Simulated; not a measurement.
# O2Na5SNi, r2SCAN: a self-consistent calculation at fixed positions

Program: an electronic-structure code (development build), plane waves with its own PAW datasets. The cell matches entry 1534550 of the Crystallography Open Database, at 1.016 times its volume per atom.

## Input

Lengths are in Å, energies in eV and positions fractional. Keys for the starting density, mixing and convergence are left out.

```yaml
crystal:
  lattice:
    - [4.606153, 0.0, 0.0]
    - [0.0, 4.606153, 0.0]
    - [0.0, 0.0, 8.184506]
  atoms:
    - { symbol: O, position: [0.0, 0.0, 0.2191] }
    - { symbol: O, position: [0.0, 0.0, 0.7809] }
    - { symbol: Na, position: [0.0, 0.5, 0.2575] }
    - { symbol: Na, position: [0.5, 0.0, 0.2575] }
    - { symbol: Na, position: [0.0, 0.5, 0.7425] }
    - { symbol: Na, position: [0.5, 0.0, 0.7425] }
    - { symbol: S, position: [0.5, 0.5, 0.5] }
    - { symbol: Na, position: [0.0, 0.0, 0.5] }
    - { symbol: Ni, position: [0.0, 0.0, 0.0] }
kpoints:
  mp_grid: { grid: [4, 4, 3], shift: [0.0, 0.0, 0.0] }
magnetization:
  spin_polarized: true
  magnetic_field: -89.27
scf:
  occupations: { method: methfessel_paxton, width: 0.017 }
hamiltonian:
  pseudopotentials: { kind: paw }
  xc: r2scan
basis:
  ecutwfc: 500
```

## Result

- Free energy: -15337.2607 eV per cell, -1704.1401 eV per atom (its zero depends on the PAW datasets)
- Energy extrapolated to zero smearing: -15337.2607 eV per cell
- Valence electrons: 81
- k-points at the start of the run: 26 (the crystal's symmetry wasn't imposed)
- Spin: collinear
- Total spin moment of the cell: about -1.0 μB

Electrons near each atom are the smooth valence density's integral over a sphere (radii in Å: O 0.95, Na 1.40, S 1.32, Ni 1.38). The spheres may overlap, only waves up to 11 Å⁻¹ are summed, and the values aren't ionic charges. The spin moments are the program's own, from other spheres that don't overlap.

| Atom | Electrons | Spin moment, μB |
|---|---|---|
| O 1 | 5.69 | -0.08 |
| O 2 | 5.69 | -0.08 |
| Na 3 | 8.35 | 0.00 |
| Na 4 | 8.35 | 0.00 |
| Na 5 | 8.35 | 0.00 |
| Na 6 | 8.35 | 0.00 |
| S 7 | 5.26 | 0.00 |
| Na 8 | 8.34 | 0.00 |
| Ni 9 | 18.10 | -0.85 |

Long-wave Fourier components of the smooth valence density, as its integral over the cell times exp(-iG·r), in electrons:

| h k l | d, Å | Re | Im |
|---|---|---|---|
| 0 0 1 | 8.184 | 3.86 | 0.00 |
| 0 1 0 | 4.606 | 30.0 | 0.00 |
| 1 0 0 | 4.606 | 30.0 | 0.00 |
| 0 0 2 | 4.092 | -12.7 | 0.00 |
| 0 1 1 | 4.014 | 13.9 | 0.00 |
| 0 1 -1 | 4.014 | 13.9 | 0.00 |
| 1 0 1 | 4.014 | 13.9 | 0.00 |
| 1 0 -1 | 4.014 | 13.9 | 0.00 |
| 1 1 0 | 3.257 | 6.15 | 0.00 |
| 1 -1 0 | 3.257 | 5.95 | 0.00 |
| 0 1 2 | 3.059 | 8.95 | 0.00 |
| 0 1 -2 | 3.059 | 8.95 | 0.00 |
| 1 0 2 | 3.059 | 8.95 | 0.00 |
| 1 0 -2 | 3.059 | 8.95 | 0.00 |

This state isn't known to be the ground state.
